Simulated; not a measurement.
# C6N2Br2, r2SCAN: a self-consistent calculation at fixed positions

Program: an electronic-structure code (development build), plane waves with its own PAW datasets. The cell is strained, with displaced atoms. It was generated, and needn't be a real material.

## Input

Lengths are in Å, energies in eV and positions fractional. Keys for the starting density, mixing and convergence are left out.

```yaml
crystal:
  lattice:
    - [5.105555, -0.030925, 0.031947]
    - [-0.03747, 6.257226, -0.005432]
    - [-0.582481, -0.001669, 6.182821]
  atoms:
    - { symbol: C, position: [0.032601, 0.249004, 0.735291] }
    - { symbol: C, position: [0.967408, 0.749817, 0.257301] }
    - { symbol: C, position: [0.891353, 0.251042, 0.879499] }
    - { symbol: C, position: [0.113611, 0.747147, 0.120423] }
    - { symbol: C, position: [0.714108, 0.250342, 0.037527] }
    - { symbol: C, position: [0.280036, 0.748798, 0.956961] }
    - { symbol: "N", position: [0.576398, 0.253437, 0.171297] }
    - { symbol: "N", position: [0.421941, 0.74929, 0.828668] }
    - { symbol: Br, position: [0.250069, 0.247379, 0.527523] }
    - { symbol: Br, position: [0.754799, 0.748431, 0.472197] }
kpoints:
  mp_grid: { grid: [4, 3, 3], shift: [0.0, 0.5, 0.5] }
magnetization:
  spin_polarized: false
scf:
  occupations: { method: fermi_dirac }
  lower_state_search: "off"
hamiltonian:
  pseudopotentials: { kind: paw }
  xc: r2scan
basis:
  ecutwfc: 500
```

## Result

- Free energy: -7857.1950 eV per cell, -785.7195 eV per atom (its zero depends on the PAW datasets)
- Energy extrapolated to zero smearing: -7857.1950 eV per cell
- Valence electrons: 48
- k-points at the start of the run: 19
- Spin: not polarised

Electrons near each atom are the smooth valence density's integral over a sphere (radii in Å: C 1.06, N 1.02, Br 1.40). The spheres may overlap, only waves up to 11 Å⁻¹ are summed, and the values aren't ionic charges.

| Atom | Electrons |
|---|---|
| C 1 | 4.48 |
| C 2 | 4.51 |
| C 3 | 4.72 |
| C 4 | 4.80 |
| C 5 | 5.05 |
| C 6 | 5.12 |
| N 7 | 5.33 |
| N 8 | 5.36 |
| Br 9 | 6.28 |
| Br 10 | 6.25 |

Long-wave Fourier components of the smooth valence density, as the integral over the cell of the density times exp(-iG·r), in electrons:

| h k l | d, Å | Re | Im |
|---|---|---|---|
| 0 1 0 | 6.257 | -0.19 | 0.01 |
| 0 0 1 | 6.186 | 4.53 | 0.09 |
| 1 0 0 | 5.086 | 2.43 | -0.15 |
| 0 1 -1 | 4.403 | -3.12 | -0.02 |
| 0 1 1 | 4.396 | 2.79 | 0.24 |
| 1 0 -1 | 4.109 | -6.46 | -0.07 |
| 1 -1 0 | 3.970 | -3.52 | -0.29 |
| 1 1 0 | 3.923 | 3.66 | 0.08 |
| 1 0 1 | 3.770 | 2.75 | -0.02 |
| 1 -1 -1 | 3.449 | -1.66 | 0.12 |
| 1 1 -1 | 3.421 | 1.65 | 0.11 |
| 1 -1 1 | 3.244 | -27.8 | -0.08 |
| 1 1 1 | 3.215 | 27.6 | 0.23 |
| 0 2 0 | 3.128 | -26.9 | -0.14 |

This state isn't known to be the ground state.
